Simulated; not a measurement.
# SrBi2O5P, r2SCAN with spin-orbit coupling: a self-consistent calculation at fixed positions

Program: an electronic-structure code (development build), plane waves with its own PAW datasets. The cell is a crystal's, with a point defect. It was generated, and needn't be a real material.

## Input

Lengths are in Å, energies in eV and positions fractional. Keys for the starting density, mixing and convergence are left out.

```yaml
crystal:
  lattice:
    - [2.789911, 4.947746, 0.069989]
    - [-2.849116, 4.981929, -0.04514]
    - [0.110961, 0.013827, 5.495786]
  atoms:
    - { symbol: Sr, position: [0.996566, 0.002108, 0.994819] }
    - { symbol: Bi, position: [0.337014, 0.339119, 0.504024] }
    - { symbol: Bi, position: [0.660619, 0.671253, 0.503284] }
    - { symbol: O, position: [0.628139, 0.378805, 0.274115] }
    - { symbol: P, position: [0.991841, 0.641507, 0.277587] }
    - { symbol: O, position: [0.374982, 0.996861, 0.274196] }
    - { symbol: O, position: [0.985434, 0.382165, 0.713229] }
    - { symbol: O, position: [0.374122, 0.631427, 0.728088] }
    - { symbol: O, position: [0.629824, 0.999739, 0.723205] }
kpoints:
  mp_grid: { grid: [4, 4, 4], shift: [0.0, 0.5, 0.0] }
magnetization:
  noncollinear: true
  spin_orbit: true
scf:
  occupations: { method: fermi_dirac, width: 0.0543 }
hamiltonian:
  pseudopotentials: { kind: paw_fr }
  xc: r2scan
basis:
  ecutwfc: 500
```

## Result

- Free energy: -31899.5267 eV per cell, -3544.3919 eV per atom (its zero depends on the PAW datasets)
- Energy extrapolated to zero smearing: -31899.4932 eV per cell
- Valence electrons: 75
- k-points at the start of the run: 32
- Spin: spinor wavefunctions, with every site's spin moment under 0.01 μB

Electrons near each atom are the smooth valence density's integral over a sphere (radii in Å: Sr 1.40, Bi 1.40, O 0.95, P 1.39). The spheres may overlap, only waves up to 11 Å⁻¹ are summed, and the values aren't ionic charges.

| Atom | Electrons |
|---|---|
| Sr 1 | 8.06 |
| Bi 2 | 13.09 |
| Bi 3 | 13.28 |
| O 4 | 5.65 |
| P 5 | 5.09 |
| O 6 | 5.60 |
| O 7 | 5.65 |
| O 8 | 5.65 |
| O 9 | 5.61 |

Long-wave Fourier components of the smooth valence density, as its integral over the cell times exp(-iG·r), in electrons:

| h k l | d, Å | Re | Im |
|---|---|---|---|
| 0 0 1 | 5.492 | -21.4 | 2.53 |
| 1 1 0 | 4.965 | -6.11 | -1.61 |
| 0 1 0 | 4.927 | -7.17 | -0.42 |
| 1 0 0 | 4.875 | -11.1 | 0.92 |
| 0 1 -1 | 3.729 | 17.5 | 1.87 |
| 1 0 1 | 3.717 | 15.8 | 2.36 |
| 1 1 1 | 3.693 | 13.5 | -1.24 |
| 1 1 -1 | 3.673 | 17.0 | 1.88 |
| 0 1 1 | 3.609 | 13.7 | -1.80 |
| 1 0 -1 | 3.580 | 15.8 | -2.51 |
| 1 2 0 | 2.869 | 6.85 | 2.21 |
| 2 1 0 | 2.839 | 8.88 | -2.19 |
| 1 -1 0 | 2.818 | 8.24 | 2.21 |
| 0 0 2 | 2.746 | -2.79 | -1.59 |

A later search on this cell and these settings reached a lower state, so the state above isn't the ground state.
